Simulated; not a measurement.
# Cu2AlZr, PBE: a self-consistent calculation at fixed positions

Program: an electronic-structure code (development build), plane waves with its own PAW datasets. The cell is a known structure type with other elements put in, then strained and with its atoms displaced. It was generated, and needn't be a real material.

## Input

Lengths are in Å, energies in eV and positions fractional. Keys for the starting density, mixing and convergence are left out.

```yaml
crystal:
  lattice:
    - [0.005273, 3.034122, 3.029652]
    - [3.034184, 0.011983, 3.022942]
    - [3.021567, 3.014795, 0.024601]
  atoms:
    - { symbol: Cu, position: [0.24128, 0.206897, 0.234009] }
    - { symbol: Cu, position: [0.800721, 0.737609, 0.690814] }
    - { symbol: Al, position: [0.954759, 0.042726, 0.991571] }
    - { symbol: Zr, position: [0.518469, 0.428136, 0.545967] }
kpoints:
  mp_grid: { grid: [5, 5, 5], shift: [0.5, 0.0, 0.5] }
magnetization:
  spin_polarized: false
scf:
  occupations: { method: gaussian, width: 0.2196 }
  lower_state_search: "off"
hamiltonian:
  pseudopotentials: { kind: paw }
  xc: pbe
basis:
  ecutwfc: 420
```

## Result

- Free energy: -17971.8378 eV per cell, -4492.9595 eV per atom (its zero depends on the PAW datasets)
- Energy extrapolated to zero smearing: -17971.8152 eV per cell
- Valence electrons: 53
- k-points at the start of the run: 63
- Spin: not polarised

Electrons near each atom are the smooth valence density's integral over a sphere (radii in Å: Cu 1.40, Al 1.40, Zr 1.40). The spheres may overlap, only waves up to 11 Å⁻¹ are summed, and the values aren't ionic charges.

| Atom | Electrons |
|---|---|
| Cu 1 | 19.08 |
| Cu 2 | 19.08 |
| Al 3 | 2.51 |
| Zr 4 | 10.45 |

Long-wave Fourier components of the smooth valence density, as the integral over the cell of the density times exp(-iG·r), in electrons:

| h k l | d, Å | Re | Im |
|---|---|---|---|
| 1 1 1 | 3.502 | -10.5 | -1.52 |
| 1 0 0 | 3.494 | -0.37 | 0.34 |
| 0 1 0 | 3.484 | -2.45 | -2.82 |
| 0 0 1 | 3.465 | -9.82 | 1.07 |
| 0 1 1 | 3.025 | -20.3 | -10.9 |
| 1 0 1 | 3.018 | -23.0 | -5.25 |
| 1 1 0 | 3.014 | -21.8 | 0.81 |
| 2 1 1 | 2.144 | 25.8 | 3.03 |
| 1 2 1 | 2.142 | 23.9 | 11.8 |
| 1 -1 0 | 2.139 | 25.5 | -9.06 |
| 1 1 2 | 2.134 | 24.0 | 10.9 |
| 1 0 -1 | 2.129 | 24.4 | -7.53 |
| 0 1 -1 | 2.122 | 25.5 | 0.92 |
| 1 2 2 | 1.827 | -0.98 | 0.91 |

This state isn't known to be the ground state.
